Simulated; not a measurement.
# RbGa2Se4, PBEsol with spin-orbit coupling: a self-consistent calculation at fixed positions

Program: an electronic-structure code (development build), plane waves with its own PAW datasets. The cell is a known structure type with other elements put in, at an estimated volume. It was generated, and needn't be a real material.

## Input

Lengths are in Å, energies in eV and positions fractional. Keys for the starting density, mixing and convergence are left out.

```yaml
crystal:
  lattice:
    - [0.0, 5.999994, 0.0]
    - [5.999994, 0.0, 0.0]
    - [2.999997, 2.999997, -5.814863]
  atoms:
    - { symbol: Rb, position: [0.0, 0.0, 0.0] }
    - { symbol: Ga, position: [0.75, 0.25, 0.5] }
    - { symbol: Ga, position: [0.5, 0.5, 0.0] }
    - { symbol: Se, position: [0.395, 0.405, 0.73] }
    - { symbol: Se, position: [0.595, 0.125, 0.27] }
    - { symbol: Se, position: [0.875, 0.865, 0.73] }
    - { symbol: Se, position: [0.135, 0.605, 0.27] }
kpoints:
  mp_grid: { grid: [4, 4, 3], shift: [0.0, 0.0, 0.5] }
magnetization:
  noncollinear: true
  spin_orbit: true
scf:
  occupations: { method: fermi_dirac }
hamiltonian:
  pseudopotentials: { kind: paw_fr }
  xc: pbesol
basis:
  ecutwfc: 420
```

## Result

- Free energy: -32402.9311 eV per cell, -4628.9902 eV per atom (its zero depends on the PAW datasets)
- Energy extrapolated to zero smearing: -32402.8283 eV per cell
- Valence electrons: 99
- k-points at the start of the run: 26
- Spin: spinor wavefunctions, with every site's spin moment under 0.01 μB

Electrons near each atom are the smooth valence density's integral over a sphere (radii in Å: Rb 1.40, Ga 1.40, Se 1.40). The spheres may overlap, only waves up to 11 Å⁻¹ are summed, and the values aren't ionic charges.

| Atom | Electrons |
|---|---|
| Rb 1 | 7.70 |
| Ga 2 | 11.93 |
| Ga 3 | 11.94 |
| Se 4 | 14.97 |
| Se 5 | 14.97 |
| Se 6 | 14.97 |
| Se 7 | 14.97 |

Long-wave Fourier components of the smooth valence density, as its integral over the cell times exp(-iG·r), in electrons:

| h k l | d, Å | Re | Im |
|---|---|---|---|
| 0 0 1 | 5.815 | -0.17 | 0.00 |
| 0 1 0 | 5.332 | -7.95 | -9.88 |
| 0 1 1 | 5.332 | -7.95 | 9.88 |
| 1 0 0 | 5.332 | -7.95 | 9.88 |
| 1 0 1 | 5.332 | -7.95 | -9.88 |
| 1 1 1 | 4.243 | 6.28 | 0.00 |
| 1 -1 0 | 4.243 | 6.28 | 0.00 |
| 1 1 0 | 3.427 | 24.0 | 46.3 |
| 1 1 2 | 3.427 | 24.1 | -46.3 |
| 1 -1 1 | 3.427 | 24.1 | 46.3 |
| 1 -1 -1 | 3.427 | 24.0 | -46.3 |
| 0 1 2 | 3.256 | -1.14 | -10.0 |
| 0 1 -1 | 3.256 | -1.14 | 10.0 |
| 1 0 2 | 3.256 | -1.14 | 10.0 |

This state isn't known to be the ground state.
